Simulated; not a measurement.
# B2Rb6P4, r2SCAN: a self-consistent calculation at fixed positions

Program: an electronic-structure code (development build), plane waves with its own PAW datasets. The cell is strained, with displaced atoms. It was generated, and needn't be a real material.

## Input

Lengths are in Å, energies in eV and positions fractional. Keys for the starting density, mixing and convergence are left out.

```yaml
crystal:
  lattice:
    - [4.711593, 4.751119, -0.13297]
    - [4.744707, -4.785324, 0.028663]
    - [3.3728, 0.142617, -8.731146]
  atoms:
    - { symbol: B, position: [0.224552, 0.801333, 0.7497] }
    - { symbol: B, position: [0.771689, 0.183466, 0.24486] }
    - { symbol: Rb, position: [0.182105, 0.849507, 0.242389] }
    - { symbol: Rb, position: [0.875505, 0.188398, 0.739184] }
    - { symbol: P, position: [0.056205, 0.664753, 0.670569] }
    - { symbol: P, position: [0.337562, 0.934245, 0.874276] }
    - { symbol: P, position: [0.896716, 0.351017, 0.352089] }
    - { symbol: P, position: [0.643565, 0.110972, 0.146495] }
    - { symbol: Rb, position: [0.354739, 0.237467, 0.455836] }
    - { symbol: Rb, position: [0.746873, 0.622688, 0.997072] }
    - { symbol: Rb, position: [0.648342, 0.809686, 0.505674] }
    - { symbol: Rb, position: [0.252795, 0.342719, 0.006505] }
kpoints:
  mp_grid: { grid: [3, 3, 2], shift: [0.0, 0.0, 0.5] }
magnetization:
  spin_polarized: false
scf:
  occupations: { method: methfessel_paxton, width: 0.0596 }
  lower_state_search: "off"
hamiltonian:
  pseudopotentials: { kind: paw }
  xc: r2scan
basis:
  ecutwfc: 500
```

## Result

- Free energy: -23022.0277 eV per cell, -1918.5023 eV per atom (its zero depends on the PAW datasets)
- Energy extrapolated to zero smearing: -23022.0277 eV per cell
- Valence electrons: 80
- k-points at the start of the run: 9
- Spin: not polarised

Electrons near each atom are the smooth valence density's integral over a sphere (radii in Å: B 1.15, Rb 1.40, P 1.39). The spheres may overlap, only waves up to 11 Å⁻¹ are summed, and the values aren't ionic charges.

| Atom | Electrons |
|---|---|
| B 1 | 2.76 |
| B 2 | 3.19 |
| Rb 3 | 7.47 |
| Rb 4 | 7.47 |
| P 5 | 4.59 |
| P 6 | 4.49 |
| P 7 | 4.44 |
| P 8 | 5.01 |
| Rb 9 | 7.48 |
| Rb 10 | 7.48 |
| Rb 11 | 7.48 |
| Rb 12 | 7.48 |

Long-wave Fourier components of the smooth valence density, as its integral over the cell times exp(-iG·r), in electrons:

| h k l | d, Å | Re | Im |
|---|---|---|---|
| 0 0 1 | 8.690 | 1.26 | -2.10 |
| 0 1 0 | 6.522 | 5.41 | -3.09 |
| 1 0 0 | 6.397 | 2.54 | -0.55 |
| 1 0 1 | 6.073 | 0.78 | 2.18 |
| 0 1 1 | 5.990 | -8.96 | -1.50 |
| 1 -1 0 | 4.766 | -4.22 | -1.95 |
| 0 1 -1 | 4.681 | -1.42 | 1.05 |
| 1 1 1 | 4.680 | 4.27 | -2.46 |
| 1 0 -1 | 4.553 | 1.69 | -5.60 |
| 1 1 0 | 4.391 | -5.42 | -2.54 |
| 0 0 2 | 4.345 | 3.37 | 1.42 |
| 1 -1 1 | 4.241 | -4.22 | -2.84 |
| 1 0 2 | 4.215 | -10.9 | -0.94 |
| 0 1 2 | 4.127 | -7.02 | -0.20 |

This state isn't known to be the ground state.
